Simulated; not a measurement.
# Se8Nd4Cu4, PBE: a self-consistent calculation at fixed positions

Program: an electronic-structure code (development build), plane waves with its own PAW datasets. The cell is a slab in vacuum. It was generated, and needn't be a real material.

## Input

Lengths are in Å, energies in eV and positions fractional. Keys for the starting density, mixing and convergence are left out.

```yaml
crystal:
  lattice:
    - [6.502128, 0.0, 0.0]
    - [-0.830346, -6.897094, 0.0]
    - [0.0, 0.0, 15.335631]
  atoms:
    - { symbol: Se, position: [0.581569, 0.001278, 0.187929] }
    - { symbol: Se, position: [0.42447, 0.497839, 0.436085] }
    - { symbol: Se, position: [0.42132, 0.019248, 0.41274] }
    - { symbol: Se, position: [0.583777, 0.505653, 0.169774] }
    - { symbol: Se, position: [0.08442, 0.274971, 0.248588] }
    - { symbol: Se, position: [0.906802, 0.207794, 0.005272] }
    - { symbol: Se, position: [0.900634, 0.708024, 0.357853] }
    - { symbol: Se, position: [0.114433, 0.784366, 0.113451] }
    - { symbol: Nd, position: [0.30117, 0.187368, 0.093982] }
    - { symbol: Nd, position: [0.691894, 0.307383, 0.326812] }
    - { symbol: Nd, position: [0.701611, 0.792847, 0.040083] }
    - { symbol: Nd, position: [0.301728, 0.693667, 0.276683] }
    - { symbol: Cu, position: [0.049839, 0.056591, 0.38052] }
    - { symbol: Cu, position: [0.914791, 0.450545, 0.145694] }
    - { symbol: Cu, position: [0.914699, 0.9417, 0.222793] }
    - { symbol: Cu, position: [0.064901, 0.556894, 0.462864] }
kpoints:
  mp_grid: { grid: [3, 3, 1], shift: [0.5, 0.0, 0.0] }
magnetization:
  spin_polarized: false
scf:
  occupations: { method: fermi_dirac }
  lower_state_search: "off"
hamiltonian:
  pseudopotentials: { kind: paw }
  xc: pbe
basis:
  ecutwfc: 420
```

## Result

- Free energy: -99583.9497 eV per cell, -6223.9969 eV per atom (its zero depends on the PAW datasets)
- Energy extrapolated to zero smearing: -99582.6410 eV per cell
- Valence electrons: 260
- k-points at the start of the run: 5
- Spin: not polarised

Electrons near each atom are the smooth valence density's integral over a sphere (radii in Å: Se 1.40, Nd 1.40, Cu 1.40). The spheres may overlap, only waves up to 11 Å⁻¹ are summed, and the values aren't ionic charges.

| Atom | Electrons |
|---|---|
| Se 1 | 15.25 |
| Se 2 | 14.97 |
| Se 3 | 14.95 |
| Se 4 | 15.29 |
| Se 5 | 15.25 |
| Se 6 | 14.96 |
| Se 7 | 15.17 |
| Se 8 | 15.15 |
| Nd 9 | 11.56 |
| Nd 10 | 11.56 |
| Nd 11 | 11.55 |
| Nd 12 | 11.53 |
| Cu 13 | 18.36 |
| Cu 14 | 18.68 |
| Cu 15 | 18.67 |
| Cu 16 | 18.36 |

Long-wave Fourier components of the smooth valence density, as the integral over the cell of the density times exp(-iG·r), in electrons:

| h k l | d, Å | Re | Im |
|---|---|---|---|
| 0 0 1 | 15.336 | 1.79 | -168 |
| 0 0 2 | 7.668 | -9.94 | -1.20 |
| 0 1 0 | 6.897 | 0.03 | -0.54 |
| 1 0 0 | 6.455 | 45.4 | 6.01 |
| 0 1 1 | 6.290 | 15.7 | -15.0 |
| 0 1 -1 | 6.290 | 11.6 | -3.65 |
| 1 0 1 | 5.950 | 11.8 | 2.85 |
| 1 0 -1 | 5.950 | -0.81 | 56.7 |
| 0 1 2 | 5.128 | -11.1 | 7.69 |
| 0 1 -2 | 5.128 | -15.7 | -7.33 |
| 0 0 3 | 5.112 | -18.2 | -49.1 |
| 1 -1 0 | 5.022 | 0.84 | -1.48 |
| 1 0 2 | 4.938 | 13.8 | -9.30 |
| 1 0 -2 | 4.938 | -17.0 | -15.9 |

This state isn't known to be the ground state. Spin polarisation was switched off, and a magnetic state may lie much lower.
